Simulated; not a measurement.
# BaGaHSnPt5Sr, a composed functional: a self-consistent calculation at fixed positions

Program: an electronic-structure code (development build), plane waves with its own PAW datasets. The cell is a stack of two films. It was generated, and needn't be a real material.

## Input

Lengths are in Å, energies in eV and positions fractional. Keys for the starting density, mixing and convergence are left out.

```yaml
crystal:
  lattice:
    - [4.902768, -0.014058, -0.023414]
    - [0.013643, -4.769134, -0.045466]
    - [-0.043229, 0.086496, 9.255435]
  atoms:
    - { symbol: Ba, position: [0.839438, 0.213735, 0.358234] }
    - { symbol: Ga, position: [0.833358, 0.760623, 0.075303] }
    - { symbol: H, position: [0.835567, 0.074732, 0.076135] }
    - { symbol: Sn, position: [0.328878, 0.656632, 0.218213] }
    - { symbol: Pt, position: [0.85767, 0.374175, 0.892001] }
    - { symbol: Pt, position: [0.113083, 0.369312, 0.647044] }
    - { symbol: Pt, position: [0.60379, 0.348825, 0.639588] }
    - { symbol: Pt, position: [0.863366, 0.85237, 0.724978] }
    - { symbol: Pt, position: [0.359931, 0.871287, 0.562917] }
    - { symbol: Sr, position: [0.352142, 0.858783, 0.893802] }
kpoints:
  mp_grid: { grid: [4, 4, 2], shift: [0.5, 0.5, 0.0] }
magnetization:
  spin_polarized: false
scf:
  occupations: { method: fermi_dirac, width: 0.0973 }
  lower_state_search: "off"
hamiltonian:
  pseudopotentials: { kind: paw }
  xc: { exchange: { rpw86: 0.72, pbe: 0.28 }, correlation: pbe }
basis:
  ecutwfc: 420
```

## Result

- Free energy: -82340.2779 eV per cell, -8234.0278 eV per atom (its zero depends on the PAW datasets)
- Energy extrapolated to zero smearing: -82340.1790 eV per cell
- Valence electrons: 138
- k-points at the start of the run: 16
- Spin: not polarised

Electrons near each atom are the smooth valence density's integral over a sphere (radii in Å: Ba 1.40, Ga 1.40, H 0.66, Sn 1.40, Pt 1.40, Sr 1.40). The spheres may overlap, only waves up to 11 Å⁻¹ are summed, and the values aren't ionic charges.

| Atom | Electrons |
|---|---|
| Ba 1 | 7.43 |
| Ga 2 | 12.37 |
| H 3 | 0.71 |
| Sn 4 | 12.22 |
| Pt 5 | 16.99 |
| Pt 6 | 17.24 |
| Pt 7 | 17.25 |
| Pt 8 | 17.00 |
| Pt 9 | 16.89 |
| Sr 10 | 8.17 |

Long-wave Fourier components of the smooth valence density, as its integral over the cell times exp(-iG·r), in electrons:

| h k l | d, Å | Re | Im |
|---|---|---|---|
| 0 0 1 | 9.254 | -10.2 | 40.6 |
| 1 0 0 | 4.902 | 8.76 | 10.9 |
| 0 1 0 | 4.768 | -8.61 | 8.46 |
| 0 0 2 | 4.627 | -9.74 | -29.8 |
| 1 0 -1 | 4.349 | 23.5 | 8.30 |
| 1 0 1 | 4.316 | 3.58 | 25.3 |
| 0 1 -1 | 4.272 | -18.2 | 14.3 |
| 0 1 1 | 4.207 | 9.40 | 11.4 |
| 1 1 0 | 3.428 | 6.63 | -9.96 |
| 1 -1 0 | 3.409 | -16.6 | 4.22 |
| 1 0 -2 | 3.381 | 2.20 | -8.91 |
| 0 1 -2 | 3.352 | -3.36 | -3.61 |
| 1 0 2 | 3.349 | -14.3 | 6.05 |
| 0 1 2 | 3.290 | 16.0 | 2.87 |

This state isn't known to be the ground state.
